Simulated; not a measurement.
# AgClIn2, PBE: a self-consistent calculation at fixed positions

Program: an electronic-structure code (development build), plane waves with its own PAW datasets. The cell is a known structure type with other elements put in, then strained and with its atoms displaced. It was generated, and needn't be a real material.

## Input

Lengths are in Å, energies in eV and positions fractional. Keys for the starting density, mixing and convergence are left out.

```yaml
crystal:
  lattice:
    - [3.765461, -0.003232, -0.014056]
    - [-1.885529, 3.237801, 0.020395]
    - [-0.02747, 0.030163, 7.262925]
  atoms:
    - { symbol: Ag, position: [0.347925, 0.663253, 0.53925] }
    - { symbol: Cl, position: [0.961037, 0.991909, 0.009644] }
    - { symbol: In, position: [0.297248, 0.654326, 0.176692] }
    - { symbol: In, position: [0.633988, 0.302978, 0.831172] }
kpoints:
  mp_grid: { grid: [6, 6, 3], shift: [0.5, 0.5, 0.5] }
magnetization:
  spin_polarized: false
scf:
  occupations: { method: fermi_dirac }
  lower_state_search: "off"
hamiltonian:
  pseudopotentials: { kind: paw }
  xc: pbe
basis:
  ecutwfc: 420
```

## Result

- Free energy: -19862.7603 eV per cell, -4965.6901 eV per atom (its zero depends on the PAW datasets)
- Energy extrapolated to zero smearing: -19862.7362 eV per cell
- Valence electrons: 52
- k-points at the start of the run: 54
- Spin: not polarised

Electrons near each atom are the smooth valence density's integral over a sphere (radii in Å: Ag 1.40, Cl 1.28, In 1.40). The spheres may overlap, only waves up to 11 Å⁻¹ are summed, and the values aren't ionic charges.

| Atom | Electrons |
|---|---|
| Ag 1 | 17.97 |
| Cl 2 | 6.56 |
| In 3 | 11.66 |
| In 4 | 11.61 |

Long-wave Fourier components of the smooth valence density, as its integral over the cell times exp(-iG·r), in electrons:

| h k l | d, Å | Re | Im |
|---|---|---|---|
| 0 0 1 | 7.263 | -0.19 | 3.69 |
| 0 0 2 | 3.631 | 6.90 | -6.69 |
| 1 -1 0 | 3.257 | -10.6 | 12.3 |
| 1 0 0 | 3.252 | -11.8 | -11.7 |
| 0 1 0 | 3.236 | -10.3 | 10.6 |
| 1 -1 -1 | 2.984 | -3.87 | -10.7 |
| 1 0 -1 | 2.971 | 15.7 | 14.7 |
| 1 0 1 | 2.966 | -1.81 | 5.92 |
| 0 1 1 | 2.965 | 15.7 | -11.1 |
| 1 -1 1 | 2.960 | 12.5 | -11.5 |
| 0 1 -1 | 2.947 | -2.44 | -10.7 |
| 1 -1 -2 | 2.438 | -10.5 | 6.69 |
| 0 1 2 | 2.426 | 13.9 | 11.2 |
| 1 0 -2 | 2.425 | 12.7 | -6.28 |

This state isn't known to be the ground state.
